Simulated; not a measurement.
# NGeCa3, PBE: a self-consistent calculation at fixed positions

Program: an electronic-structure code (development build), plane waves with its own PAW datasets. The cell is strained, with displaced atoms. It was generated, and needn't be a real material.

## Input

Lengths are in Å, energies in eV and positions fractional. Keys for the starting density, mixing and convergence are left out.

```yaml
crystal:
  lattice:
    - [4.74913, -0.003897, -0.002696]
    - [-0.003897, 4.745475, 0.002827]
    - [-0.002696, 0.002827, 4.766009]
  atoms:
    - { symbol: "N", position: [0.518446, 0.452707, 0.503045] }
    - { symbol: Ge, position: [0.967843, 0.005835, 0.016518] }
    - { symbol: Ca, position: [0.996528, 0.516006, 0.511944] }
    - { symbol: Ca, position: [0.493414, 0.020388, 0.535338] }
    - { symbol: Ca, position: [0.502811, 0.50881, 0.024712] }
kpoints:
  mp_grid: { grid: [4, 4, 4], shift: [0.5, 0.5, 0.0] }
magnetization:
  spin_polarized: false
scf:
  occupations: { method: fermi_dirac }
  lower_state_search: "off"
hamiltonian:
  pseudopotentials: { kind: paw }
  xc: pbe
basis:
  ecutwfc: 420
```

## Result

- Free energy: -10132.8317 eV per cell, -2026.5663 eV per atom (its zero depends on the PAW datasets)
- Energy extrapolated to zero smearing: -10132.7681 eV per cell
- Valence electrons: 49
- k-points at the start of the run: 32
- Spin: not polarised

Electrons near each atom are the smooth valence density's integral over a sphere (radii in Å: N 1.02, Ge 1.40, Ca 1.40). The spheres may overlap, only waves up to 11 Å⁻¹ are summed, and the values aren't ionic charges.

| Atom | Electrons |
|---|---|
| N 1 | 4.83 |
| Ge 2 | 12.81 |
| Ca 3 | 8.58 |
| Ca 4 | 8.75 |
| Ca 5 | 8.59 |

Long-wave Fourier components of the smooth valence density, as its integral over the cell times exp(-iG·r), in electrons:

| h k l | d, Å | Re | Im |
|---|---|---|---|
| 0 0 1 | 4.766 | -0.16 | -0.09 |
| 1 0 0 | 4.749 | -0.42 | 2.93 |
| 0 1 0 | 4.745 | 0.01 | -1.59 |
| 1 0 -1 | 3.366 | 7.51 | 2.89 |
| 0 1 1 | 3.365 | 8.25 | 1.97 |
| 1 0 1 | 3.362 | 8.03 | 0.77 |
| 0 1 -1 | 3.361 | 7.92 | 0.57 |
| 1 -1 0 | 3.360 | 7.59 | -0.70 |
| 1 1 0 | 3.354 | 7.88 | 2.98 |
| 1 -1 -1 | 2.748 | 20.6 | 8.35 |
| 1 -1 1 | 2.744 | 21.6 | 1.95 |
| 1 1 1 | 2.743 | 21.1 | -3.52 |
| 1 1 -1 | 2.743 | 21.2 | 2.89 |
| 0 0 2 | 2.383 | 23.7 | -5.80 |

This state isn't known to be the ground state.
